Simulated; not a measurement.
# Tl3AsSe3, a composed functional: a self-consistent calculation at fixed positions

Program: an electronic-structure code (development build), plane waves with its own PAW datasets. The cell is a known structure type with other elements put in, at an estimated volume. It was generated, and needn't be a real material.

## Input

Lengths are in Å, energies in eV and positions fractional. Keys for the starting density, mixing and convergence are left out.

```yaml
crystal:
  lattice:
    - [6.225349, 0.0, 0.0]
    - [-1.702355, 5.988064, 0.0]
    - [-1.702355, -2.253778, 5.547742]
  atoms:
    - { symbol: Tl, position: [0.9957, 0.9957, 0.6088] }
    - { symbol: Tl, position: [0.6088, 0.9957, 0.9957] }
    - { symbol: Tl, position: [0.9957, 0.6088, 0.9957] }
    - { symbol: As, position: [0.4458, 0.4458, 0.4458] }
    - { symbol: Se, position: [0.431, 0.431, 0.067] }
    - { symbol: Se, position: [0.067, 0.431, 0.431] }
    - { symbol: Se, position: [0.431, 0.067, 0.431] }
kpoints:
  mp_grid: { grid: [2, 2, 2], shift: [0, 0, 0] }
magnetization:
  spin_polarized: false
scf:
  occupations: { method: fermi_dirac }
hamiltonian:
  pseudopotentials: { kind: paw }
  xc:
    exchange: pbe
    correlation: pbe
    exx: { coeff: 0.197, omega: 0.133 }
basis:
  ecutwfc: 420
```

## Result

The hybrid ran on the mesh above. Its free energy and density were then corrected to a 3×3×3 mesh, by adding the change that a PBE run showed between the two meshes.

- Free energy: -55610.5282 eV per cell, -7944.3612 eV per atom (its zero depends on the PAW datasets)
- Valence electrons: 102
- k-points at the start of the run: 4
- Spin: not polarised

Electrons near each atom are the smooth valence density's integral over a sphere (radii in Å: Tl 1.40, As 1.40, Se 1.40). The spheres may overlap, only waves up to 11 Å⁻¹ are summed, and the values aren't ionic charges.

| Atom | Electrons |
|---|---|
| Tl 1 | 11.16 |
| Tl 2 | 11.16 |
| Tl 3 | 11.16 |
| As 4 | 14.23 |
| Se 5 | 15.04 |
| Se 6 | 15.04 |
| Se 7 | 15.04 |

Long-wave Fourier components of the smooth valence density, as its integral over the cell times exp(-iG·r), in electrons:

| h k l | d, Å | Re | Im |
|---|---|---|---|
| 1 0 0 | 5.548 | -12.2 | -14.8 |
| 0 0 1 | 5.548 | -12.2 | -14.8 |
| 0 1 0 | 5.548 | -12.2 | -14.8 |
| 1 0 -1 | 4.968 | 3.15 | 0.00 |
| 0 1 -1 | 4.968 | 3.15 | 0.00 |
| 1 -1 0 | 4.968 | 3.15 | 0.00 |
| 1 1 -1 | 3.701 | -3.85 | 2.98 |
| 1 -1 1 | 3.701 | -3.85 | 2.98 |
| 1 -1 -1 | 3.701 | -3.85 | -2.98 |
| 0 1 1 | 3.344 | -12.1 | 25.0 |
| 1 0 1 | 3.344 | -12.1 | 25.0 |
| 1 1 0 | 3.344 | -12.1 | 25.0 |
| 0 1 -2 | 2.968 | -16.3 | -1.83 |
| 0 2 -1 | 2.968 | -16.3 | 1.83 |

This state isn't known to be the ground state.
